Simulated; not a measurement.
# K2Zn6Ge3, r2SCAN: a self-consistent calculation at fixed positions

Program: an electronic-structure code (development build), plane waves with its own PAW datasets. The cell is a known structure type with other elements put in, at an estimated volume. It was generated, and needn't be a real material.

## Input

Lengths are in Å, energies in eV and positions fractional. Keys for the starting density, mixing and convergence are left out.

```yaml
crystal:
  lattice:
    - [3.880042, 6.72043, 0.0]
    - [-3.880042, 6.72043, 0.0]
    - [0.0, 0.0, 4.117681]
  atoms:
    - { symbol: K, position: [0.3333, 0.3334, 0.0] }
    - { symbol: K, position: [0.6667, 0.6666, 0.0] }
    - { symbol: Zn, position: [0.7128, 0.2872, 0.5] }
    - { symbol: Zn, position: [0.2872, 0.0, 0.5] }
    - { symbol: Zn, position: [0.0, 0.7128, 0.5] }
    - { symbol: Ge, position: [0.3871, 0.6129, 0.5] }
    - { symbol: Ge, position: [0.6129, 0.0, 0.5] }
    - { symbol: Ge, position: [0.0, 0.3871, 0.5] }
    - { symbol: Zn, position: [0.1916, 0.8084, 0.0] }
    - { symbol: Zn, position: [0.8084, 0.0, 0.0] }
    - { symbol: Zn, position: [0.0, 0.1916, 0.0] }
kpoints:
  mp_grid: { grid: [3, 3, 5], shift: [0.0, 0.0, 0.0] }
magnetization:
  spin_polarized: false
scf:
  occupations: { method: methfessel_paxton, width: 0.1337 }
  lower_state_search: "off"
hamiltonian:
  pseudopotentials: { kind: paw }
  xc: r2scan
basis:
  ecutwfc: 500
```

## Result

- Free energy: -35947.9248 eV per cell, -3267.9932 eV per atom (its zero depends on the PAW datasets)
- Energy extrapolated to zero smearing: -35947.9260 eV per cell
- Valence electrons: 132
- k-points at the start of the run: 12
- Spin: not polarised

Electrons near each atom are the smooth valence density's integral over a sphere (radii in Å: K 1.40, Zn 1.40, Ge 1.40). The spheres may overlap, only waves up to 11 Å⁻¹ are summed, and the values aren't ionic charges.

| Atom | Electrons |
|---|---|
| K 1 | 7.97 |
| K 2 | 7.97 |
| Zn 3 | 11.16 |
| Zn 4 | 11.16 |
| Zn 5 | 11.16 |
| Ge 6 | 12.98 |
| Ge 7 | 12.98 |
| Ge 8 | 12.98 |
| Zn 9 | 11.36 |
| Zn 10 | 11.36 |
| Zn 11 | 11.36 |

Long-wave Fourier components of the smooth valence density, as its integral over the cell times exp(-iG·r), in electrons:

| h k l | d, Å | Re | Im |
|---|---|---|---|
| 1 0 0 | 6.720 | 10.5 | 0.00 |
| 1 1 0 | 6.720 | 10.5 | 0.00 |
| 0 1 0 | 6.720 | 10.5 | 0.00 |
| 0 0 1 | 4.118 | -21.1 | 0.00 |
| 2 1 0 | 3.880 | -16.0 | -13.9 |
| 1 2 0 | 3.880 | -16.0 | 13.9 |
| 1 -1 0 | 3.880 | -16.0 | 13.9 |
| 1 0 1 | 3.511 | 10.6 | 0.00 |
| 1 0 -1 | 3.511 | 10.6 | 0.00 |
| 1 1 1 | 3.511 | 10.6 | 0.00 |
| 1 1 -1 | 3.511 | 10.6 | 0.00 |
| 0 1 1 | 3.511 | 10.5 | 0.00 |
| 0 1 -1 | 3.511 | 10.5 | 0.00 |
| 2 0 0 | 3.360 | -3.46 | 0.00 |

This state isn't known to be the ground state.
